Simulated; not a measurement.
# Si2Se4Hg, r2SCAN: a self-consistent calculation at fixed positions

Program: an electronic-structure code (development build), plane waves with its own PAW datasets. The cell is a known structure type with other elements put in, at an estimated volume. It was generated, and needn't be a real material.

## Input

Lengths are in Å, energies in eV and positions fractional. Keys for the starting density, mixing and convergence are left out.

```yaml
crystal:
  lattice:
    - [0.0, 5.695842, 0.0]
    - [5.695842, 0.0, 0.0]
    - [2.847921, 2.847921, -5.371931]
  atoms:
    - { symbol: Si, position: [0.75, 0.25, 0.5] }
    - { symbol: Se, position: [0.375, 0.375, 0.75] }
    - { symbol: Se, position: [0.625, 0.125, 0.25] }
    - { symbol: Se, position: [0.875, 0.875, 0.75] }
    - { symbol: Se, position: [0.125, 0.625, 0.25] }
    - { symbol: Si, position: [0.5, 0.5, 0.0] }
    - { symbol: Hg, position: [0.0, 0.0, 0.0] }
kpoints:
  mp_grid: { grid: [4, 4, 4], shift: [0.0, 0.0, 0.5] }
magnetization:
  spin_polarized: false
scf:
  occupations: { method: fermi_dirac, width: 0.0196 }
  lower_state_search: "off"
hamiltonian:
  pseudopotentials: { kind: paw }
  xc: r2scan
basis:
  ecutwfc: 500
```

## Result

- Free energy: -37017.2750 eV per cell, -5288.1821 eV per atom (its zero depends on the PAW datasets)
- Energy extrapolated to zero smearing: -37017.2732 eV per cell
- Valence electrons: 92
- k-points at the start of the run: 12
- Spin: not polarised

Electrons near each atom are the smooth valence density's integral over a sphere (radii in Å: Si 1.40, Se 1.40, Hg 1.40). The spheres may overlap, only waves up to 11 Å⁻¹ are summed, and the values aren't ionic charges.

| Atom | Electrons |
|---|---|
| Si 1 | 3.26 |
| Se 2 | 15.17 |
| Se 3 | 15.17 |
| Se 4 | 15.17 |
| Se 5 | 15.17 |
| Si 6 | 3.29 |
| Hg 7 | 18.99 |

Long-wave Fourier components of the smooth valence density, as its integral over the cell times exp(-iG·r), in electrons:

| h k l | d, Å | Re | Im |
|---|---|---|---|
| 0 0 1 | 5.372 | 16.9 | 0.00 |
| 0 1 0 | 5.032 | 14.2 | -2.34 |
| 0 1 1 | 5.032 | 14.2 | 2.34 |
| 1 0 0 | 5.032 | 14.2 | 2.34 |
| 1 0 1 | 5.032 | 14.2 | -2.34 |
| 1 1 1 | 4.028 | 15.0 | 0.00 |
| 1 -1 0 | 4.028 | 15.0 | 0.00 |
| 1 1 0 | 3.223 | 15.6 | 45.6 |
| 1 1 2 | 3.223 | 15.6 | -45.6 |
| 1 -1 1 | 3.223 | 15.6 | 45.6 |
| 1 -1 -1 | 3.223 | 15.6 | -45.6 |
| 0 1 2 | 3.032 | 11.6 | -0.83 |
| 0 1 -1 | 3.032 | 11.6 | 0.83 |
| 1 0 2 | 3.032 | 11.6 | 0.83 |

This state isn't known to be the ground state.
